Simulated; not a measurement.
# Ga4Cl4Te4, PBE: a self-consistent calculation at fixed positions

Program: an electronic-structure code (development build), plane waves with its own PAW datasets. The cell matches entry 7221395 of the Crystallography Open Database, at 0.973 times its volume per atom.

## Input

Lengths are in Å, energies in eV and positions fractional. Keys for the starting density, mixing and convergence are left out.

```yaml
crystal:
  lattice:
    - [5.798009, 0.0, 0.0]
    - [0.0, 14.332536, 0.0]
    - [0.0, 0.0, 4.044339]
  atoms:
    - { symbol: Ga, position: [0.0208, 0.3135, 0.0] }
    - { symbol: Ga, position: [0.9792, 0.6865, 0.0] }
    - { symbol: Ga, position: [0.5208, 0.1865, 0.5] }
    - { symbol: Ga, position: [0.4792, 0.8135, 0.5] }
    - { symbol: Cl, position: [0.2636, 0.428, 0.0] }
    - { symbol: Cl, position: [0.7364, 0.572, 0.0] }
    - { symbol: Cl, position: [0.7636, 0.072, 0.5] }
    - { symbol: Cl, position: [0.2364, 0.928, 0.5] }
    - { symbol: Te, position: [0.245, 0.1563, 0.0] }
    - { symbol: Te, position: [0.755, 0.8437, 0.0] }
    - { symbol: Te, position: [0.745, 0.3437, 0.5] }
    - { symbol: Te, position: [0.255, 0.6563, 0.5] }
kpoints:
  mp_grid: { grid: [3, 2, 5], shift: [0.5, 0.5, 0.0] }
magnetization:
  spin_polarized: false
scf:
  occupations: { method: fermi_dirac, width: 0.0142 }
  lower_state_search: "off"
hamiltonian:
  pseudopotentials: { kind: paw }
  xc: pbe
total_charge: -1
basis:
  ecutwfc: 420
```

## Result

- Free energy: -47370.3875 eV per cell, -3947.5323 eV per atom (its zero depends on the PAW datasets)
- Energy extrapolated to zero smearing: -47370.3842 eV per cell
- Valence electrons: 145
- k-points at the start of the run: 6
- Spin: not polarised

Electrons near each atom are the smooth valence density's integral over a sphere (radii in Å: Ga 1.40, Cl 1.28, Te 1.40). The spheres may overlap, only waves up to 11 Å⁻¹ are summed, and the values aren't ionic charges.

| Atom | Electrons |
|---|---|
| Ga 1 | 12.27 |
| Ga 2 | 12.27 |
| Ga 3 | 12.27 |
| Ga 4 | 12.27 |
| Cl 5 | 6.27 |
| Cl 6 | 6.27 |
| Cl 7 | 6.27 |
| Cl 8 | 6.27 |
| Te 9 | 14.24 |
| Te 10 | 14.24 |
| Te 11 | 14.24 |
| Te 12 | 14.24 |

Long-wave Fourier components of the smooth valence density, as its integral over the cell times exp(-iG·r), in electrons:

| h k l | d, Å | Re | Im |
|---|---|---|---|
| 0 2 0 | 7.166 | -39.8 | 0.00 |
| 1 1 0 | 5.375 | -14.7 | 0.00 |
| 1 -1 0 | 5.375 | -14.7 | 0.00 |
| 1 2 0 | 4.508 | -25.1 | 0.00 |
| 1 -2 0 | 4.508 | 25.1 | 0.00 |
| 0 1 1 | 3.892 | -7.31 | 0.00 |
| 0 1 -1 | 3.892 | -7.31 | 0.00 |
| 1 3 0 | 3.687 | 35.7 | 0.00 |
| 1 -3 0 | 3.687 | 35.7 | 0.00 |
| 0 4 0 | 3.583 | -35.4 | 0.00 |
| 1 0 1 | 3.317 | 37.7 | 0.00 |
| 1 0 -1 | 3.317 | 37.7 | 0.00 |
| 1 1 1 | 3.232 | -44.5 | 0.00 |
| 1 1 -1 | 3.232 | -44.5 | 0.00 |

This state isn't known to be the ground state.
